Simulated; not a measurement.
# Rb4Cu4O4, r2SCAN: a self-consistent calculation at fixed positions

Program: an electronic-structure code (development build), plane waves with its own PAW datasets. The cell is a known structure type with other elements put in, then strained and with its atoms displaced. It was generated, and needn't be a real material.

## Input

Lengths are in Å, energies in eV and positions fractional. Keys for the starting density, mixing and convergence are left out.

```yaml
crystal:
  lattice:
    - [0.028143, -0.000515, 5.702374]
    - [4.775696, -4.665757, 2.875815]
    - [4.889888, 4.808092, -2.827444]
  atoms:
    - { symbol: Rb, position: [0.765147, 0.174619, 0.210334] }
    - { symbol: Rb, position: [0.084491, 0.193307, 0.809033] }
    - { symbol: Rb, position: [0.765979, 0.820488, 0.826015] }
    - { symbol: Rb, position: [0.427074, 0.790512, 0.184348] }
    - { symbol: Cu, position: [0.10263, 0.512641, 0.238662] }
    - { symbol: Cu, position: [0.386869, 0.241589, 0.522377] }
    - { symbol: Cu, position: [0.393591, 0.528244, 0.809074] }
    - { symbol: Cu, position: [0.052546, 0.806408, 0.518983] }
    - { symbol: O, position: [0.226407, 0.792153, 0.776732] }
    - { symbol: O, position: [0.004817, 0.774686, 0.213222] }
    - { symbol: O, position: [0.242257, 0.195103, 0.20093] }
    - { symbol: O, position: [0.556919, 0.230702, 0.748577] }
kpoints:
  mp_grid: { grid: [4, 3, 3], shift: [0.5, 0.0, 0.0] }
magnetization:
  spin_polarized: false
scf:
  occupations: { method: gaussian, width: 0.0408 }
  lower_state_search: "off"
hamiltonian:
  pseudopotentials: { kind: paw }
  xc: r2scan
basis:
  ecutwfc: 500
```

## Result

- Free energy: -41910.3382 eV per cell, -3492.5282 eV per atom (its zero depends on the PAW datasets)
- Energy extrapolated to zero smearing: -41910.3382 eV per cell
- Valence electrons: 136
- k-points at the start of the run: 18
- Spin: not polarised

Electrons near each atom are the smooth valence density's integral over a sphere (radii in Å: Rb 1.40, Cu 1.40, O 0.95). The spheres may overlap, only waves up to 11 Å⁻¹ are summed, and the values aren't ionic charges.

| Atom | Electrons |
|---|---|
| Rb 1 | 7.51 |
| Rb 2 | 7.52 |
| Rb 3 | 7.50 |
| Rb 4 | 7.51 |
| Cu 5 | 18.83 |
| Cu 6 | 19.50 |
| Cu 7 | 18.88 |
| Cu 8 | 18.75 |
| O 9 | 5.74 |
| O 10 | 5.67 |
| O 11 | 5.54 |
| O 12 | 5.82 |

Long-wave Fourier components of the smooth valence density, as the integral over the cell of the density times exp(-iG·r), in electrons:

| h k l | d, Å | Re | Im |
|---|---|---|---|
| 0 0 1 | 6.866 | -12.6 | 3.20 |
| 0 1 0 | 6.665 | -12.0 | 3.85 |
| 1 1 0 | 4.932 | 4.54 | 45.9 |
| 1 0 -1 | 4.889 | -6.13 | 36.9 |
| 1 1 -1 | 4.886 | 5.66 | -47.9 |
| 1 0 0 | 4.884 | 5.95 | -40.0 |
| 0 1 1 | 4.831 | -9.34 | 6.14 |
| 0 1 -1 | 4.735 | -9.76 | 2.49 |
| 1 1 1 | 3.476 | 2.62 | 2.13 |
| 1 0 -2 | 3.447 | -0.13 | 10.8 |
| 1 0 1 | 3.441 | -4.34 | -14.2 |
| 0 0 2 | 3.433 | -28.9 | -1.90 |
| 1 1 -2 | 3.428 | -6.11 | -4.80 |
| 1 2 0 | 3.424 | -2.82 | 10.8 |

This state isn't known to be the ground state.
